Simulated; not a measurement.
# Sb2Te2La2, PBE: a self-consistent calculation at fixed positions

Program: an electronic-structure code (development build), plane waves with its own PAW datasets. The cell is a known structure type with other elements put in, at an estimated volume. It was generated, and needn't be a real material.

## Input

Lengths are in Å, energies in eV and positions fractional. Keys for the starting density, mixing and convergence are left out.

```yaml
crystal:
  lattice:
    - [4.461272, 0.0, 0.0]
    - [0.0, 4.461272, 0.0]
    - [0.0, 0.0, 9.35643]
  atoms:
    - { symbol: Sb, position: [0.0, 0.0, 0.0] }
    - { symbol: Sb, position: [0.5, 0.5, 0.0] }
    - { symbol: Te, position: [0.0, 0.5, 0.6289] }
    - { symbol: Te, position: [0.5, 0.0, 0.3711] }
    - { symbol: La, position: [0.0, 0.5, 0.2685] }
    - { symbol: La, position: [0.5, 0.0, 0.7315] }
kpoints:
  mp_grid: { grid: [4, 4, 2], shift: [0.5, 0.5, 0.5] }
magnetization:
  spin_polarized: false
scf:
  occupations: { method: gaussian, width: 0.1958 }
  lower_state_search: "off"
hamiltonian:
  pseudopotentials: { kind: paw }
  xc: pbe
basis:
  ecutwfc: 420
```

## Result

- Free energy: -39436.5649 eV per cell, -6572.7608 eV per atom (its zero depends on the PAW datasets)
- Energy extrapolated to zero smearing: -39436.5376 eV per cell
- Valence electrons: 84
- k-points at the start of the run: 3
- Spin: not polarised

Electrons near each atom are the smooth valence density's integral over a sphere (radii in Å: Sb 1.40, Te 1.40, La 1.40). The spheres may overlap, only waves up to 11 Å⁻¹ are summed, and the values aren't ionic charges.

| Atom | Electrons |
|---|---|
| Sb 1 | 13.09 |
| Sb 2 | 13.09 |
| Te 3 | 14.18 |
| Te 4 | 14.18 |
| La 5 | 8.18 |
| La 6 | 8.18 |

Long-wave Fourier components of the smooth valence density, as its integral over the cell times exp(-iG·r), in electrons:

| h k l | d, Å | Re | Im |
|---|---|---|---|
| 0 0 1 | 9.356 | 5.07 | 0.00 |
| 0 0 2 | 4.678 | 8.72 | 0.00 |
| 0 1 1 | 4.027 | 0.00 | -5.13 |
| 0 1 -1 | 4.027 | 0.00 | 5.13 |
| 1 0 1 | 4.027 | 0.00 | 5.13 |
| 1 0 -1 | 4.027 | 0.00 | -5.13 |
| 0 1 2 | 3.229 | 0.00 | 18.0 |
| 0 1 -2 | 3.229 | 0.00 | -18.0 |
| 1 0 2 | 3.229 | 0.00 | -18.0 |
| 1 0 -2 | 3.229 | 0.00 | 18.0 |
| 1 1 0 | 3.155 | -9.72 | 0.00 |
| 1 -1 0 | 3.155 | -9.72 | 0.00 |
| 0 0 3 | 3.119 | 35.6 | 0.00 |
| 1 1 1 | 2.989 | 31.6 | 0.00 |

This state isn't known to be the ground state.
